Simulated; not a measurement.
# Cr3S4, r2SCAN +U: a self-consistent calculation at fixed positions

Program: an electronic-structure code (development build), plane waves with its own PAW datasets. The cell matches entry 9007442 of the Crystallography Open Database, at 1.023 times its volume per atom.

## Input

Lengths are in Å, energies in eV and positions fractional. Keys for the starting density, mixing and convergence are left out.

```yaml
crystal:
  lattice:
    - [-3.01732864, 1.72704941, 5.67696458]
    - [2.72002222, -1.72704941, 5.67696458]
    - [3.01732864, 1.72704941, -5.67696458]
  atoms:
    - { symbol: Cr, position: [0.0, 0.0, 0.0], spin: 3.0 }
    - { symbol: Cr, position: [0.263, 0.251, 0.988], spin: 3.0 }
    - { symbol: Cr, position: [0.737, 0.749, 0.012], spin: 3.0 }
    - { symbol: S, position: [0.3635, 0.7185, 0.355] }
    - { symbol: S, position: [0.6365, 0.2815, 0.645] }
    - { symbol: S, position: [0.876, 0.196, 0.32] }
    - { symbol: S, position: [0.124, 0.804, 0.68] }
kpoints:
  mp_grid: { grid: [5, 4, 6], shift: [0.0, 0.5, 0.0] }
magnetization:
  spin_polarized: true
scf:
  occupations: { method: fermi_dirac, width: 0.0177 }
hamiltonian:
  pseudopotentials: { kind: paw }
  xc: r2scan
  hubbard:
    projectors: all-electron-ortho-atomic
    sites: [{ species: Cr, l: d, u_eff: 6.92 }]
basis:
  ecutwfc: 500
```

## Result

- Free energy: -13767.9027 eV per cell, -1966.8432 eV per atom (its zero depends on the PAW datasets)
- Energy extrapolated to zero smearing: -13767.9024 eV per cell
- Valence electrons: 66
- k-points at the start of the run: 60
- Spin: collinear
- Total spin moment of the cell: about 10.0 μB

Electrons near each atom are the smooth valence density's integral over a sphere (radii in Å: Cr 1.40, S 1.32). The spheres may overlap, only waves up to 11 Å⁻¹ are summed, and the values aren't ionic charges. The spin moments are the program's own, from other spheres that don't overlap.

| Atom | Electrons | Spin moment, μB |
|---|---|---|
| Cr 1 | 13.42 | 3.44 |
| Cr 2 | 13.52 | 3.29 |
| Cr 3 | 13.52 | 3.29 |
| S 4 | 5.61 | -0.29 |
| S 5 | 5.61 | -0.29 |
| S 6 | 5.59 | -0.33 |
| S 7 | 5.59 | -0.33 |

Long-wave Fourier components of the smooth valence density, as its integral over the cell times exp(-iG·r), in electrons:

| h k l | d, Å | Re | Im |
|---|---|---|---|
| 1 1 -1 | 5.677 | -13.1 | 0.00 |
| 1 0 -1 | 5.174 | 8.63 | 0.00 |
| 0 1 0 | 5.066 | 12.9 | 0.00 |
| 0 1 -1 | 3.305 | 8.63 | 0.00 |
| 1 0 0 | 3.305 | 8.63 | 0.00 |
| 2 1 -2 | 3.198 | 13.2 | 0.00 |
| 1 2 -1 | 3.122 | 12.8 | 0.00 |
| 0 0 1 | 2.959 | 22.4 | 0.00 |
| 1 -1 0 | 2.959 | 22.4 | 0.00 |
| 1 -1 -1 | 2.868 | 22.7 | 0.00 |
| 2 2 -2 | 2.838 | 16.7 | 0.00 |
| 1 1 -2 | 2.639 | -14.7 | 0.00 |
| 2 0 -1 | 2.639 | -14.7 | 0.00 |
| 0 2 -1 | 2.610 | -1.20 | 0.00 |

This state isn't known to be the ground state.
